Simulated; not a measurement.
# F8Sc2Li2, a composed functional: a self-consistent calculation at fixed positions

Program: an electronic-structure code (development build), plane waves with its own PAW datasets. The cell is disordered. It was generated, and needn't be a real material.

## Input

Lengths are in Å, energies in eV and positions fractional. Keys for the starting density, mixing and convergence are left out.

```yaml
crystal:
  lattice:
    - [6.224277, 0.526806, 0.591384]
    - [-0.683547, 4.64139, -0.492329]
    - [-0.372822, 1.031277, 4.241044]
  atoms:
    - { symbol: F, position: [0.053776, 0.834202, 0.031252] }
    - { symbol: F, position: [0.820327, 0.791447, 0.416454] }
    - { symbol: F, position: [0.595909, 0.37208, 0.082686] }
    - { symbol: F, position: [0.563306, 0.849825, 0.18927] }
    - { symbol: F, position: [0.235159, 0.999433, 0.746929] }
    - { symbol: F, position: [0.931485, 0.906729, 0.713462] }
    - { symbol: F, position: [0.67336, 0.648855, 0.821604] }
    - { symbol: F, position: [0.832607, 0.996512, 0.079117] }
    - { symbol: Sc, position: [0.608403, 0.136382, 0.636789] }
    - { symbol: Sc, position: [0.213968, 0.510255, 0.661002] }
    - { symbol: Li, position: [0.287544, 0.104547, 0.194736] }
    - { symbol: Li, position: [0.921994, 0.416018, 0.187333] }
kpoints:
  mp_grid: { grid: [3, 4, 4], shift: [0.5, 0.0, 0.0] }
magnetization:
  spin_polarized: false
scf:
  occupations: { method: fermi_dirac }
  lower_state_search: "off"
hamiltonian:
  pseudopotentials: { kind: paw }
  xc: { exchange: r2scan, correlation: pbesol }
basis:
  ecutwfc: 500
```

## Result

- Free energy: -11172.2506 eV per cell, -931.0209 eV per atom (its zero depends on the PAW datasets)
- Energy extrapolated to zero smearing: -11172.1378 eV per cell
- Valence electrons: 84
- k-points at the start of the run: 26
- Spin: not polarised

Electrons near each atom are the smooth valence density's integral over a sphere (radii in Å: F 0.96, Sc 1.40, Li 1.40). The spheres may overlap, only waves up to 11 Å⁻¹ are summed, and the values aren't ionic charges.

| Atom | Electrons |
|---|---|
| F 1 | 6.86 |
| F 2 | 6.75 |
| F 3 | 6.77 |
| F 4 | 6.74 |
| F 5 | 6.79 |
| F 6 | 6.79 |
| F 7 | 6.78 |
| F 8 | 6.84 |
| Sc 9 | 9.17 |
| Sc 10 | 9.22 |
| Li 11 | 2.92 |
| Li 12 | 2.91 |

Long-wave Fourier components of the smooth valence density, as its integral over the cell times exp(-iG·r), in electrons:

| h k l | d, Å | Re | Im |
|---|---|---|---|
| 1 0 0 | 6.254 | 0.76 | 13.5 |
| 0 1 0 | 4.655 | 15.3 | 12.8 |
| 0 0 1 | 4.332 | 7.57 | 9.96 |
| 1 -1 0 | 3.877 | 11.6 | -5.64 |
| 1 0 1 | 3.625 | 9.09 | 7.09 |
| 1 1 0 | 3.606 | 0.46 | 15.8 |
| 1 0 -1 | 3.501 | -8.20 | 1.05 |
| 0 1 1 | 3.430 | 2.56 | 1.90 |
| 2 0 0 | 3.127 | -6.22 | -12.0 |
| 1 -1 -1 | 3.041 | 0.25 | -8.08 |
| 1 1 1 | 2.974 | 6.69 | -2.77 |
| 0 1 -1 | 2.964 | 2.04 | 1.72 |
| 1 -1 1 | 2.758 | 8.31 | -3.57 |
| 2 -1 0 | 2.692 | 5.88 | 7.46 |

This state isn't known to be the ground state.
